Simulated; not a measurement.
# P2Na2Nb2O, PBE +U with spin-orbit coupling: a self-consistent calculation at fixed positions

Program: an electronic-structure code (development build), plane waves with its own PAW datasets. The cell is a known structure type with other elements put in, then strained and with its atoms displaced. It was generated, and needn't be a real material.

## Input

Lengths are in Å, energies in eV and positions fractional. Keys for the starting density, mixing and convergence are left out.

```yaml
crystal:
  lattice:
    - [0.009169, 3.910764, 0.048674]
    - [4.061014, 0.009169, -0.019997]
    - [2.074958, 1.862925, -7.824359]
  atoms:
    - { symbol: P, position: [0.132175, 0.139961, 0.761429] }
    - { symbol: P, position: [0.850937, 0.841418, 0.252287] }
    - { symbol: Na, position: [0.354304, 0.335132, 0.347792] }
    - { symbol: Na, position: [0.704788, 0.682411, 0.636413] }
    - { symbol: Nb, position: [0.469927, 0.98189, 0.00738], spin: 1, spin_axis: [0.2498, 0.22428, -0.94197] }
    - { symbol: Nb, position: [0.054674, 0.531144, 0.987316], spin: 1, spin_axis: [0.2498, 0.22428, -0.94197] }
    - { symbol: O, position: [0.476023, 0.515896, 0.030528] }
kpoints:
  mp_grid: { grid: [5, 5, 3], shift: [0.0, 0.5, 0.0] }
magnetization:
  noncollinear: true
  spin_orbit: true
scf:
  occupations: { method: fermi_dirac }
hamiltonian:
  pseudopotentials: { kind: paw_fr }
  xc: pbe
  hubbard:
    sites: [{ species: Nb, l: d, u_eff: 1.79 }]
    projectors: all-electron-ortho-atomic
basis:
  ecutwfc: 420
```

## Result

- Free energy: -14156.2186 eV per cell, -2022.3169 eV per atom (its zero depends on the PAW datasets)
- Energy extrapolated to zero smearing: -14156.1998 eV per cell
- Valence electrons: 60
- k-points at the start of the run: 75
- Spin: spinor wavefunctions, with every site's spin moment under 0.01 μB

Electrons near each atom are the smooth valence density's integral over a sphere (radii in Å: P 1.39, Na 1.40, Nb 1.40, O 0.95). The spheres may overlap, only waves up to 11 Å⁻¹ are summed, and the values aren't ionic charges.

| Atom | Electrons |
|---|---|
| P 1 | 4.56 |
| P 2 | 4.50 |
| Na 3 | 8.36 |
| Na 4 | 8.30 |
| Nb 5 | 11.94 |
| Nb 6 | 12.16 |
| O 7 | 6.07 |

Eigenvalues of the Hubbard occupation matrices (spin and orbital together):

- Nb 5 4d: 0.26 0.26 0.31 0.32 0.39 0.39 0.51 0.51 0.60 0.60
- Nb 6 4d: 0.22 0.22 0.34 0.34 0.37 0.37 0.54 0.55 0.58 0.58

Long-wave Fourier components of the smooth valence density, as its integral over the cell times exp(-iG·r), in electrons:

| h k l | d, Å | Re | Im |
|---|---|---|---|
| 0 0 1 | 7.837 | 18.7 | -1.26 |
| 0 1 1 | 3.941 | -5.91 | 3.20 |
| 0 1 0 | 3.921 | -8.11 | 3.78 |
| 0 0 2 | 3.918 | 12.6 | -1.14 |
| 1 0 0 | 3.816 | -8.06 | -3.88 |
| 1 0 1 | 3.772 | -6.75 | -2.39 |
| 0 1 2 | 3.222 | 7.04 | 3.27 |
| 0 1 -1 | 3.191 | 5.81 | 1.01 |
| 1 0 -1 | 3.168 | 5.26 | -9.70 |
| 1 0 2 | 3.094 | 6.49 | -2.06 |
| 1 1 1 | 2.823 | 8.20 | -1.65 |
| 1 -1 0 | 2.810 | 7.51 | -0.21 |
| 1 -1 -1 | 2.666 | -15.5 | 3.81 |
| 1 1 0 | 2.666 | -14.4 | 3.15 |

This state isn't known to be the ground state.
